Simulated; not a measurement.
# Ce2P2, r2SCAN: a self-consistent calculation at fixed positions

Program: an electronic-structure code (development build), plane waves with its own PAW datasets. The cell is a known structure type with other elements put in, at an estimated volume. It was generated, and needn't be a real material.

## Input

Lengths are in Å, energies in eV and positions fractional. Keys for the starting density, mixing and convergence are left out.

```yaml
crystal:
  lattice:
    - [0.0, 2.894374, 2.894374]
    - [2.894374, 0.0, 2.894374]
    - [5.788748, 5.788748, 0.0]
  atoms:
    - { symbol: Ce, position: [0.0, 0.0, 0.0], spin: 1.0 }
    - { symbol: Ce, position: [0.0, 0.0, 0.5], spin: 1.0 }
    - { symbol: P, position: [0.5, 0.5, 0.25] }
    - { symbol: P, position: [0.5, 0.5, 0.75] }
kpoints:
  mp_grid: { grid: [5, 5, 3], shift: [0.0, 0.0, 0.5] }
magnetization:
  spin_polarized: true
scf:
  occupations: { method: gaussian, width: 0.1263 }
hamiltonian:
  pseudopotentials: { kind: paw }
  xc: r2scan
basis:
  ecutwfc: 500
```

## Result

- Free energy: -14704.7084 eV per cell, -3676.1771 eV per atom (its zero depends on the PAW datasets)
- Energy extrapolated to zero smearing: -14704.6885 eV per cell
- Valence electrons: 34
- k-points at the start of the run: 24
- Spin: collinear
- Total spin moment of the cell: about 1.7 μB

Electrons near each atom are the smooth valence density's integral over a sphere (radii in Å: Ce 1.40, P 1.39). The spheres may overlap, only waves up to 11 Å⁻¹ are summed, and the values aren't ionic charges. The spin moments are the program's own, from other spheres that don't overlap.

| Atom | Electrons | Spin moment, μB |
|---|---|---|
| Ce 1 | 9.33 | 0.80 |
| Ce 2 | 9.33 | 0.80 |
| P 3 | 4.69 | -0.03 |
| P 4 | 4.69 | -0.03 |

Long-wave Fourier components of the smooth valence density, as its integral over the cell times exp(-iG·r), in electrons:

| h k l | d, Å | Re | Im |
|---|---|---|---|
| 0 0 2 | 3.342 | 6.15 | 0.00 |
| 0 1 0 | 3.342 | 6.15 | 0.00 |
| 1 1 2 | 3.342 | 6.15 | 0.00 |
| 1 0 0 | 3.342 | 6.15 | 0.00 |
| 0 1 2 | 2.894 | 12.0 | 0.00 |
| 1 0 2 | 2.894 | 12.0 | 0.00 |
| 1 1 0 | 2.894 | 12.0 | 0.00 |
| 1 1 4 | 2.047 | 4.05 | 0.00 |
| 1 -1 0 | 2.047 | 4.05 | 0.00 |
| 0 1 -2 | 2.047 | 4.05 | 0.00 |
| 1 0 -2 | 2.047 | 4.05 | 0.00 |
| 1 2 2 | 2.047 | 4.05 | 0.00 |
| 2 1 2 | 2.047 | 4.05 | 0.00 |
| 1 -1 2 | 1.745 | 1.42 | 0.00 |

This state isn't known to be the ground state. An open f shell has many self-consistent states, and a run often ends in a higher one.
